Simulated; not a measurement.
# Lu2Cr2O8, r2SCAN: a self-consistent calculation at fixed positions

Program: an electronic-structure code (development build), plane waves with its own PAW datasets. The cell is strained, with displaced atoms. It was generated, and needn't be a real material.

## Input

Lengths are in Å, energies in eV and positions fractional. Keys for the starting density, mixing and convergence are left out.

```yaml
crystal:
  lattice:
    - [-3.401357, 3.613354, 3.130378]
    - [3.580355, -3.50814, 3.214003]
    - [3.427649, 3.534432, -3.011129]
  atoms:
    - { symbol: Lu, position: [0.011406, 0.025589, 0.01535] }
    - { symbol: Lu, position: [0.774164, 0.293347, 0.495567] }
    - { symbol: Cr, position: [0.492474, 0.541538, 0.978177] }
    - { symbol: Cr, position: [0.254595, 0.748355, 0.491555] }
    - { symbol: O, position: [0.486783, 0.2974, 0.185832] }
    - { symbol: O, position: [0.095558, 0.419682, 0.292971] }
    - { symbol: O, position: [0.149273, 0.353144, 0.825831] }
    - { symbol: O, position: [0.089961, 0.745533, 0.683805] }
    - { symbol: O, position: [0.201825, 0.907601, 0.288938] }
    - { symbol: O, position: [0.68297, 0.518956, 0.828635] }
    - { symbol: O, position: [0.61632, 0.95629, 0.726949] }
    - { symbol: O, position: [0.673739, 0.861452, 0.191366] }
kpoints:
  mp_grid: { grid: [4, 4, 4], shift: [0.5, 0.0, 0.0] }
magnetization:
  spin_polarized: false
scf:
  occupations: { method: fermi_dirac }
  lower_state_search: "off"
hamiltonian:
  pseudopotentials: { kind: paw }
  xc: r2scan
basis:
  ecutwfc: 500
```

## Result

- Free energy: -40810.9260 eV per cell, -3400.9105 eV per atom (its zero depends on the PAW datasets)
- Energy extrapolated to zero smearing: -40810.7585 eV per cell
- Valence electrons: 126
- k-points at the start of the run: 32
- Spin: not polarised

Electrons near each atom are the smooth valence density's integral over a sphere (radii in Å: Lu 1.40, Cr 1.40, O 0.95). The spheres may overlap, only waves up to 11 Å⁻¹ are summed, and the values aren't ionic charges.

| Atom | Electrons |
|---|---|
| Lu 1 | 22.93 |
| Lu 2 | 22.86 |
| Cr 3 | 16.25 |
| Cr 4 | 16.05 |
| O 5 | 5.64 |
| O 6 | 5.83 |
| O 7 | 5.79 |
| O 8 | 5.81 |
| O 9 | 5.70 |
| O 10 | 5.83 |
| O 11 | 5.66 |
| O 12 | 5.82 |

Long-wave Fourier components of the smooth valence density, as its integral over the cell times exp(-iG·r), in electrons:

| h k l | d, Å | Re | Im |
|---|---|---|---|
| 0 0 1 | 5.015 | 3.34 | -2.35 |
| 1 -1 0 | 4.985 | -1.91 | 3.43 |
| 0 1 0 | 4.835 | 1.95 | -6.60 |
| 1 0 0 | 4.819 | 11.9 | 4.56 |
| 0 1 -1 | 4.664 | 15.6 | 11.0 |
| 1 0 -1 | 4.569 | 6.45 | -5.47 |
| 1 -1 1 | 3.572 | 60.7 | 6.42 |
| 1 -1 -1 | 3.500 | 63.4 | 8.61 |
| 1 1 -1 | 3.167 | -2.55 | 2.19 |
| 1 0 1 | 2.914 | -3.30 | -6.40 |
| 0 1 1 | 2.898 | 5.90 | -2.99 |
| 1 -2 0 | 2.852 | 8.09 | -1.75 |
| 2 -1 0 | 2.842 | 0.23 | -3.86 |
| 1 -2 1 | 2.834 | -6.16 | -8.18 |

This state isn't known to be the ground state.
